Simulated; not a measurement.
# O4Cs4Cu4, PBE +U: a self-consistent calculation at fixed positions

Program: an electronic-structure code (development build), plane waves with its own PAW datasets. The cell matches entry 1536681 of the Crystallography Open Database, at 0.999 times its volume per atom.

## Input

Lengths are in Å, energies in eV and positions fractional. Keys for the starting density, mixing and convergence are left out.

```yaml
crystal:
  lattice:
    - [-5.08449268, 0.0, 0.0]
    - [0.0, -5.1174829, 2.94862587]
    - [0.0, 10.23496579, 5.89725173]
  atoms:
    - { symbol: O, position: [0.75, 0.1337, 0.43395] }
    - { symbol: O, position: [0.75, 0.1337, 0.93395] }
    - { symbol: O, position: [0.25, 0.8679, 0.06685] }
    - { symbol: O, position: [0.25, 0.8679, 0.56685] }
    - { symbol: Cs, position: [0.75, 0.6725, 0.16375] }
    - { symbol: Cs, position: [0.75, 0.6725, 0.66375] }
    - { symbol: Cs, position: [0.25, 0.3275, 0.33625] }
    - { symbol: Cs, position: [0.25, 0.3275, 0.83625] }
    - { symbol: Cu, position: [0.0, 0.0062, 0.0031] }
    - { symbol: Cu, position: [0.0, 0.0062, 0.5031] }
    - { symbol: Cu, position: [0.5, 0.0062, 0.0031] }
    - { symbol: Cu, position: [0.5, 0.0062, 0.5031] }
kpoints:
  mp_grid: { grid: [4, 4, 2], shift: [0.0, 0.5, 0.5] }
magnetization:
  spin_polarized: true
scf:
  occupations: { method: fermi_dirac, width: 0.012 }
hamiltonian:
  pseudopotentials: { kind: paw }
  xc: pbe
  hubbard:
    projectors: all-electron-ortho-atomic
    sites: [{ species: Cu, l: d, u: 7.58, j: 0.73 }]
basis:
  ecutwfc: 420
```

## Result

- Free energy: -51451.4327 eV per cell, -4287.6194 eV per atom (its zero depends on the PAW datasets)
- Energy extrapolated to zero smearing: -51451.4327 eV per cell
- Valence electrons: 136
- k-points at the start of the run: 12
- Spin: collinear, with every site's spin moment under 0.01 μB

Electrons near each atom are the smooth valence density's integral over a sphere (radii in Å: O 0.95, Cs 1.40, Cu 1.40). The spheres may overlap, only waves up to 11 Å⁻¹ are summed, and the values aren't ionic charges.

| Atom | Electrons |
|---|---|
| O 1 | 5.60 |
| O 2 | 5.60 |
| O 3 | 5.60 |
| O 4 | 5.60 |
| Cs 5 | 6.71 |
| Cs 6 | 6.71 |
| Cs 7 | 6.71 |
| Cs 8 | 6.71 |
| Cu 9 | 19.11 |
| Cu 10 | 19.11 |
| Cu 11 | 19.11 |
| Cu 12 | 19.11 |

Long-wave Fourier components of the smooth valence density, as the integral over the cell of the density times exp(-iG·r), in electrons:

| h k l | d, Å | Re | Im |
|---|---|---|---|
| 0 1 -2 | 5.117 | 52.9 | 0.00 |
| 0 1 0 | 5.110 | 72.7 | -2.76 |
| 0 0 2 | 5.110 | 72.7 | -2.76 |
| 1 1 -2 | 3.607 | 33.8 | 0.00 |
| 1 -1 2 | 3.607 | -33.8 | 0.00 |
| 1 1 0 | 3.604 | 0.35 | -0.07 |
| 1 -1 0 | 3.604 | -0.35 | -0.07 |
| 1 0 2 | 3.604 | -0.35 | 0.07 |
| 1 0 -2 | 3.604 | 0.35 | 0.07 |
| 0 2 -2 | 2.953 | 54.9 | -2.19 |
| 0 1 -4 | 2.953 | 54.9 | 2.19 |
| 0 1 2 | 2.949 | 86.7 | -4.68 |
| 0 2 -4 | 2.559 | 35.3 | 0.00 |
| 0 2 0 | 2.555 | 47.4 | -4.16 |

This state isn't known to be the ground state.
